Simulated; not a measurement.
# Au4Pb2P4, BLYP: a self-consistent calculation at fixed positions

Program: an electronic-structure code (development build), plane waves with its own PAW datasets. The cell is strained, with displaced atoms. It was generated, and needn't be a real material.

## Input

Lengths are in Å, energies in eV and positions fractional. Keys for the starting density, mixing and convergence are left out.

```yaml
crystal:
  lattice:
    - [3.312153, 0.001072, 0.001681]
    - [1.654193, -5.818932, 0.000669]
    - [-0.005826, -0.000338, -11.476767]
  atoms:
    - { symbol: Au, position: [0.231671, 0.549556, 0.748489] }
    - { symbol: Au, position: [0.764857, 0.454807, 0.24923] }
    - { symbol: Au, position: [0.008515, 0.999652, 0.999214] }
    - { symbol: Au, position: [0.980153, 0.999673, 0.502184] }
    - { symbol: Pb, position: [0.47687, 0.051895, 0.751286] }
    - { symbol: Pb, position: [0.525076, 0.952625, 0.247442] }
    - { symbol: P, position: [0.21006, 0.594089, 0.953505] }
    - { symbol: P, position: [0.80267, 0.403684, 0.45637] }
    - { symbol: P, position: [0.791567, 0.40366, 0.04474] }
    - { symbol: P, position: [0.205002, 0.590008, 0.544679] }
kpoints:
  mp_grid: { grid: [6, 3, 2], shift: [0.5, 0.5, 0.0] }
magnetization:
  spin_polarized: false
scf:
  occupations: { method: fermi_dirac }
  lower_state_search: "off"
hamiltonian:
  pseudopotentials: { kind: paw }
  xc: blyp
basis:
  ecutwfc: 420
```

## Result

- Free energy: -79613.8623 eV per cell, -7961.3862 eV per atom (its zero depends on the PAW datasets)
- Energy extrapolated to zero smearing: -79613.7983 eV per cell
- Valence electrons: 124
- k-points at the start of the run: 18
- Spin: not polarised

Electrons near each atom are the smooth valence density's integral over a sphere (radii in Å: Au 1.40, Pb 1.40, P 1.39). The spheres may overlap, only waves up to 11 Å⁻¹ are summed, and the values aren't ionic charges.

| Atom | Electrons |
|---|---|
| Au 1 | 17.97 |
| Au 2 | 17.95 |
| Au 3 | 17.89 |
| Au 4 | 17.88 |
| Pb 5 | 11.96 |
| Pb 6 | 11.95 |
| P 7 | 4.87 |
| P 8 | 4.89 |
| P 9 | 4.88 |
| P 10 | 4.92 |

Long-wave Fourier components of the smooth valence density, as its integral over the cell times exp(-iG·r), in electrons:

| h k l | d, Å | Re | Im |
|---|---|---|---|
| 0 0 1 | 11.477 | 0.21 | 0.42 |
| 0 1 0 | 5.819 | 10.9 | 0.03 |
| 0 0 2 | 5.738 | -10.3 | -0.92 |
| 0 1 1 | 5.191 | -4.39 | 0.28 |
| 0 1 -1 | 5.190 | 5.15 | -0.23 |
| 0 1 2 | 4.086 | 30.5 | -0.19 |
| 0 1 -2 | 4.086 | 30.2 | -0.19 |
| 0 0 3 | 3.826 | -0.57 | 0.87 |
| 0 1 3 | 3.197 | -1.46 | 0.68 |
| 0 1 -3 | 3.197 | 0.23 | -0.42 |
| 1 0 0 | 3.186 | 13.7 | 0.96 |
| 1 1 0 | 3.185 | 16.1 | 1.23 |
| 1 0 -1 | 3.071 | -28.3 | -2.36 |
| 1 1 -1 | 3.070 | 27.9 | -2.64 |

This state isn't known to be the ground state.
